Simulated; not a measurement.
# CH4, r2SCAN: a self-consistent calculation at fixed positions

Program: an electronic-structure code (development build), plane waves with its own PAW datasets. The system is an isolated atom, molecule or cluster in a periodic box.

## Input

Lengths are in Å, energies in eV and positions fractional. Keys for the starting density, mixing and convergence are left out.

```yaml
crystal:
  lattice:
    - [10.851224, 0.0, 0.0]
    - [0.0, 10.96863, 0.0]
    - [0.0, 0.0, 10.876685]
  atoms:
    - { symbol: C, position: [0.511563156, 0.489307048, 0.505420419] }
    - { symbol: H, position: [0.429504784, 0.456615684, 0.481111555] }
    - { symbol: H, position: [0.500609385, 0.575092563, 0.558067793] }
    - { symbol: H, position: [0.552996609, 0.424907437, 0.571500629] }
    - { symbol: H, position: [0.570495216, 0.500564019, 0.428499371] }
kpoints:
  mp_grid: { grid: [1, 1, 1], shift: [0.0, 0.0, 0.0] }
magnetization:
  spin_polarized: false
scf:
  occupations: { method: fermi_dirac }
  lower_state_search: "off"
hamiltonian:
  pseudopotentials: { kind: paw }
  xc: r2scan
basis:
  ecutwfc: 500
```

## Result

- Free energy: -316.4899 eV per cell, -63.2980 eV per atom (its zero depends on the PAW datasets)
- Energy extrapolated to zero smearing: -316.4899 eV per cell
- Valence electrons: 8
- k-points at the start of the run: 1
- Spin: not polarised

Electrons near each atom are the smooth valence density's integral over a sphere (radii in Å: C 1.06, H 0.66). The spheres may overlap, only waves up to 11 Å⁻¹ are summed, and the values aren't ionic charges.

| Atom | Electrons |
|---|---|
| C 1 | 4.71 |
| H 2 | 1.00 |
| H 3 | 0.85 |
| H 4 | 0.86 |
| H 5 | 0.91 |

Long-wave Fourier components of the smooth valence density, as its integral over the cell times exp(-iG·r), in electrons:

| h k l | d, Å | Re | Im |
|---|---|---|---|
| 0 1 0 | 10.969 | -7.47 | -0.51 |
| 0 0 1 | 10.877 | -7.46 | 0.36 |
| 1 0 0 | 10.851 | -7.47 | 0.60 |
| 0 1 1 | 7.723 | 6.98 | 0.20 |
| 0 1 -1 | 7.723 | 6.95 | 0.76 |
| 1 1 0 | 7.714 | 7.02 | -0.11 |
| 1 -1 0 | 7.714 | 6.93 | -1.01 |
| 1 0 1 | 7.682 | 6.95 | -0.89 |
| 1 0 -1 | 7.682 | 6.99 | -0.15 |
| 1 1 1 | 6.292 | -6.56 | 0.42 |
| 1 1 -1 | 6.292 | -6.55 | -0.29 |
| 1 -1 1 | 6.292 | -6.47 | 1.13 |
| 1 -1 -1 | 6.292 | -6.50 | 0.68 |
| 0 2 0 | 5.484 | 6.08 | 0.90 |

This state isn't known to be the ground state.
